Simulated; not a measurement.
# In4Zr2, a composed functional: a self-consistent calculation at fixed positions

Program: an electronic-structure code (development build), plane waves with its own PAW datasets. The cell is a known structure type with other elements put in, at an estimated volume. It was generated, and needn't be a real material.

## Input

Lengths are in Å, energies in eV and positions fractional. Keys for the starting density, mixing and convergence are left out.

```yaml
crystal:
  lattice:
    - [0.0, 4.377176, 0.0]
    - [7.065511, -2.188588, 0.0]
    - [0.0, 0.0, -4.518551]
  atoms:
    - { symbol: In, position: [0.0, 0.0, 0.0] }
    - { symbol: In, position: [0.176, 0.352, 0.5] }
    - { symbol: In, position: [0.824, 0.648, 0.5] }
    - { symbol: In, position: [0.5, 0.0, 0.5] }
    - { symbol: Zr, position: [0.351, 0.702, 0.0] }
    - { symbol: Zr, position: [0.649, 0.298, 0.0] }
kpoints:
  mp_grid: { grid: [3, 2, 2], shift: [0, 0, 0] }
magnetization:
  spin_polarized: false
scf:
  occupations: { method: fermi_dirac, width: 0.013 }
hamiltonian:
  pseudopotentials: { kind: paw }
  xc: { preset: r2scan0, exx: 0.167 }
basis:
  ecutwfc: 500
```

## Result

The hybrid ran on the mesh above. Its free energy and density were then corrected to a 4×3×4 mesh, by adding the change that an r2SCAN run showed between the two meshes.

- Free energy: -30838.2628 eV per cell, -5139.7105 eV per atom (its zero depends on the PAW datasets)
- Valence electrons: 76
- k-points at the start of the run: 8
- Spin: not polarised

Electrons near each atom are the smooth valence density's integral over a sphere (radii in Å: In 1.40, Zr 1.40). The spheres may overlap, only waves up to 11 Å⁻¹ are summed, and the values aren't ionic charges.

| Atom | Electrons |
|---|---|
| In 1 | 11.57 |
| In 2 | 11.51 |
| In 3 | 11.51 |
| In 4 | 11.54 |
| Zr 5 | 9.85 |
| Zr 6 | 9.85 |

Long-wave Fourier components of the smooth valence density, as the integral over the cell of the density times exp(-iG·r), in electrons:

| h k l | d, Å | Re | Im |
|---|---|---|---|
| 0 1 0 | 7.066 | 3.15 | 0.00 |
| 0 0 1 | 4.519 | -2.95 | 0.00 |
| 1 0 0 | 4.181 | -0.94 | 0.00 |
| 1 -1 0 | 4.181 | -0.92 | 0.00 |
| 0 1 1 | 3.807 | 6.47 | 0.00 |
| 0 1 -1 | 3.807 | 6.47 | 0.00 |
| 0 2 0 | 3.533 | 0.88 | 0.00 |
| 1 1 0 | 3.206 | -4.06 | 0.00 |
| 1 -2 0 | 3.206 | -4.07 | 0.00 |
| 1 0 1 | 3.069 | 1.50 | 0.00 |
| 1 0 -1 | 3.069 | 1.50 | 0.00 |
| 1 -1 1 | 3.069 | 1.50 | 0.00 |
| 1 -1 -1 | 3.069 | 1.50 | 0.00 |
| 0 2 1 | 2.783 | -4.57 | 0.00 |

This state isn't known to be the ground state.
